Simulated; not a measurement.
# LaSi2CoNi, r2SCANh: a self-consistent calculation at fixed positions

Program: an electronic-structure code (development build), plane waves with its own PAW datasets. The cell is a crystal's, with a point defect. It was generated, and needn't be a real material.

## Input

Lengths are in Å, energies in eV and positions fractional. Keys for the starting density, mixing and convergence are left out.

```yaml
crystal:
  lattice:
    - [-0.003088, 4.136982, -0.003814]
    - [4.109952, -0.003088, 0.019186]
    - [2.029366, 2.071731, -5.01747]
  atoms:
    - { symbol: La, position: [0.005577, 0.032607, 0.011601] }
    - { symbol: Si, position: [0.371233, 0.379521, 0.247585] }
    - { symbol: Si, position: [0.636718, 0.623859, 0.725259] }
    - { symbol: Co, position: [0.728366, 0.234272, 0.507662], spin: 3.0 }
    - { symbol: Ni, position: [0.235712, 0.742269, 0.491886], spin: 2.0 }
kpoints:
  mp_grid: { grid: [3, 3, 2], shift: [0, 0, 0] }
magnetization:
  spin_polarized: true
scf:
  occupations: { method: fermi_dirac }
hamiltonian:
  pseudopotentials: { kind: paw }
  xc: r2scanh
basis:
  ecutwfc: 500
```

## Result

The hybrid ran on the mesh above. Its free energy and density were then corrected to a 5×5×4 mesh, by adding the change that an r2SCAN run showed between the two meshes.

- Free energy: -18520.4022 eV per cell, -3704.0804 eV per atom (its zero depends on the PAW datasets)
- Valence electrons: 54
- k-points at the start of the run: 10
- Spin: collinear
- Total spin moment of the cell: about 1.8 μB

Electrons near each atom are the smooth valence density's integral over a sphere (radii in Å: La 1.40, Si 1.40, Co 1.39, Ni 1.38). The spheres may overlap, only waves up to 11 Å⁻¹ are summed, and the values aren't ionic charges. The spin moments are the program's own, from other spheres that don't overlap.

| Atom | Electrons | Spin moment, μB |
|---|---|---|
| La 1 | 8.24 | -0.03 |
| Si 2 | 3.55 | 0.01 |
| Si 3 | 3.60 | -0.01 |
| Co 4 | 16.72 | 1.67 |
| Ni 5 | 17.86 | 0.26 |

Long-wave Fourier components of the smooth valence density, as its integral over the cell times exp(-iG·r), in electrons:

| h k l | d, Å | Re | Im |
|---|---|---|---|
| 0 0 1 | 5.025 | -24.3 | -0.67 |
| 1 0 1 | 3.828 | 2.18 | 0.23 |
| 1 0 0 | 3.823 | 2.63 | -1.32 |
| 0 1 0 | 3.817 | 3.53 | 0.01 |
| 0 1 1 | 3.792 | 3.85 | -2.78 |
| 1 -1 0 | 2.918 | -20.2 | -0.42 |
| 1 1 1 | 2.913 | -19.9 | -5.91 |
| 0 1 -1 | 2.609 | 2.21 | -1.66 |
| 1 0 2 | 2.606 | 5.90 | -1.22 |
| 1 0 -1 | 2.601 | 5.62 | 1.22 |
| 0 1 2 | 2.585 | 1.88 | 0.06 |
| 1 -1 1 | 2.532 | 26.6 | 1.29 |
| 1 1 0 | 2.526 | 26.0 | 3.75 |
| 1 1 2 | 2.515 | 25.7 | 3.51 |

This state isn't known to be the ground state.
